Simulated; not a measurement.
# Yb2N4H8, r2SCAN: a self-consistent calculation at fixed positions

Program: an electronic-structure code (development build), plane waves with its own PAW datasets. The cell is strained, with displaced atoms. It was generated, and needn't be a real material.

## Input

Lengths are in Å, energies in eV and positions fractional. Keys for the starting density, mixing and convergence are left out.

```yaml
crystal:
  lattice:
    - [0.072366, 5.206699, 0.021193]
    - [5.148039, 0.072366, 0.073282]
    - [2.536773, 2.618297, -4.964724]
  atoms:
    - { symbol: Yb, position: [0.998608, 0.985355, 0.011792] }
    - { symbol: Yb, position: [0.753347, 0.25596, 0.49578] }
    - { symbol: "N", position: [0.249996, 0.264132, 0.499101] }
    - { symbol: "N", position: [0.001743, 0.480627, 0.015867] }
    - { symbol: "N", position: [0.502868, 0.997149, 8.6e-05] }
    - { symbol: "N", position: [0.749624, 0.767514, 0.485874] }
    - { symbol: H, position: [0.29402, 0.480333, 0.384444] }
    - { symbol: H, position: [0.217133, 0.558451, 0.883738] }
    - { symbol: H, position: [0.314645, 0.145932, 0.384308] }
    - { symbol: H, position: [0.907691, 0.554886, 0.889879] }
    - { symbol: H, position: [0.440519, 0.118227, 0.1107] }
    - { symbol: H, position: [0.52234, 0.6843, 0.622946] }
    - { symbol: H, position: [0.451567, 0.804085, 0.122367] }
    - { symbol: H, position: [0.855519, 0.698739, 0.624862] }
kpoints:
  mp_grid: { grid: [4, 4, 4], shift: [0.0, 0.0, 0.5] }
magnetization:
  spin_polarized: false
scf:
  occupations: { method: cold, width: 0.0256 }
  lower_state_search: standard
hamiltonian:
  pseudopotentials: { kind: paw }
  xc: r2scan
basis:
  ecutwfc: 500
```

## Result

- Free energy: -29286.5910 eV per cell, -2091.8994 eV per atom (its zero depends on the PAW datasets)
- Energy extrapolated to zero smearing: -29286.5924 eV per cell
- Valence electrons: 76
- k-points at the start of the run: 32
- Spin: not polarised

Electrons near each atom are the smooth valence density's integral over a sphere (radii in Å: Yb 1.40, N 1.02, H 0.66). The spheres may overlap, only waves up to 11 Å⁻¹ are summed, and the values aren't ionic charges.

| Atom | Electrons |
|---|---|
| Yb 1 | 22.10 |
| Yb 2 | 22.09 |
| N 3 | 5.24 |
| N 4 | 5.28 |
| N 5 | 5.35 |
| N 6 | 5.11 |
| H 7 | 0.98 |
| H 8 | 0.96 |
| H 9 | 0.91 |
| H 10 | 0.96 |
| H 11 | 0.92 |
| H 12 | 0.86 |
| H 13 | 1.16 |
| H 14 | 0.78 |

Long-wave Fourier components of the smooth valence density, as its integral over the cell times exp(-iG·r), in electrons:

| h k l | d, Å | Re | Im |
|---|---|---|---|
| 0 0 1 | 5.010 | 0.04 | -2.89 |
| 1 0 0 | 4.634 | 19.0 | 18.7 |
| 0 1 0 | 4.631 | 17.9 | -17.3 |
| 1 0 1 | 4.605 | 19.0 | -20.2 |
| 0 1 1 | 4.524 | 19.0 | 18.7 |
| 1 1 1 | 3.711 | -0.26 | 0.73 |
| 1 -1 0 | 3.609 | -0.25 | -0.31 |
| 1 1 0 | 3.020 | 17.0 | 1.13 |
| 1 -1 1 | 2.949 | 17.0 | -1.97 |
| 1 1 2 | 2.945 | 17.0 | -0.42 |
| 1 -1 -1 | 2.908 | 17.1 | -0.60 |
| 0 1 -1 | 2.839 | 17.8 | 19.2 |
| 1 0 -1 | 2.821 | 16.0 | -15.4 |
| 1 0 2 | 2.801 | 15.8 | 14.2 |

This state isn't known to be the ground state.
